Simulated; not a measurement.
# Cd6Sb2P6, r2SCAN: a self-consistent calculation at fixed positions

Program: an electronic-structure code (development build), plane waves with its own PAW datasets. The cell is a known structure type with other elements put in, then strained and with its atoms displaced. It was generated, and needn't be a real material.

## Input

Lengths are in Å, energies in eV and positions fractional. Keys for the starting density, mixing and convergence are left out.

```yaml
crystal:
  lattice:
    - [4.194341, -0.013159, -0.008313]
    - [-2.108567, 3.658449, -0.001912]
    - [-0.04073, -0.034333, 20.614588]
  atoms:
    - { symbol: Cd, position: [0.331432, 0.677735, 0.118161] }
    - { symbol: Cd, position: [0.652445, 0.317856, 0.627097] }
    - { symbol: Cd, position: [0.35838, 0.680565, 0.375592] }
    - { symbol: Cd, position: [0.669582, 0.328572, 0.875616] }
    - { symbol: Sb, position: [0.975657, 0.986531, 0.008023] }
    - { symbol: Sb, position: [0.018977, 0.013826, 0.49901] }
    - { symbol: P, position: [0.346244, 0.687614, 0.573491] }
    - { symbol: P, position: [0.653708, 0.328618, 0.081437] }
    - { symbol: P, position: [0.307344, 0.654893, 0.92024] }
    - { symbol: P, position: [0.666803, 0.332026, 0.420638] }
    - { symbol: Cd, position: [0.348448, 0.65257, 0.752951] }
    - { symbol: Cd, position: [0.647317, 0.348611, 0.249415] }
    - { symbol: P, position: [0.344262, 0.677191, 0.254833] }
    - { symbol: P, position: [0.691538, 0.360639, 0.752039] }
kpoints:
  mp_grid: { grid: [5, 5, 1], shift: [0.0, 0.5, 0.0] }
magnetization:
  spin_polarized: false
scf:
  occupations: { method: fermi_dirac, width: 0.014 }
  lower_state_search: "off"
hamiltonian:
  pseudopotentials: { kind: paw }
  xc: r2scan
basis:
  ecutwfc: 500
```

## Result

- Free energy: -67161.3456 eV per cell, -4797.2390 eV per atom (its zero depends on the PAW datasets)
- Energy extrapolated to zero smearing: -67161.3444 eV per cell
- Valence electrons: 180
- k-points at the start of the run: 13
- Spin: not polarised

Electrons near each atom are the smooth valence density's integral over a sphere (radii in Å: Cd 1.40, Sb 1.40, P 1.39). The spheres may overlap, only waves up to 11 Å⁻¹ are summed, and the values aren't ionic charges.

| Atom | Electrons |
|---|---|
| Cd 1 | 18.82 |
| Cd 2 | 18.75 |
| Cd 3 | 18.84 |
| Cd 4 | 18.82 |
| Sb 5 | 12.86 |
| Sb 6 | 12.87 |
| P 7 | 4.45 |
| P 8 | 4.57 |
| P 9 | 4.43 |
| P 10 | 4.48 |
| Cd 11 | 18.97 |
| Cd 12 | 18.95 |
| P 13 | 4.78 |
| P 14 | 4.82 |

Long-wave Fourier components of the smooth valence density, as its integral over the cell times exp(-iG·r), in electrons:

| h k l | d, Å | Re | Im |
|---|---|---|---|
| 0 0 1 | 20.614 | 0.98 | -0.25 |
| 0 0 2 | 10.307 | -7.86 | -0.03 |
| 0 0 3 | 6.872 | 0.49 | -4.30 |
| 0 0 4 | 5.154 | -8.36 | -5.36 |
| 0 0 5 | 4.123 | -2.23 | -5.92 |
| 0 1 0 | 3.652 | -31.2 | 0.57 |
| 1 -1 0 | 3.647 | -28.1 | 0.20 |
| 1 0 0 | 3.627 | -37.8 | 0.88 |
| 0 1 -1 | 3.598 | -14.9 | 3.39 |
| 0 1 1 | 3.594 | 11.7 | 0.52 |
| 1 -1 -1 | 3.592 | -10.0 | 2.49 |
| 1 -1 1 | 3.590 | 5.82 | -1.36 |
| 1 0 -1 | 3.576 | 13.4 | 0.87 |
| 1 0 1 | 3.569 | -8.82 | 2.52 |

This state isn't known to be the ground state.
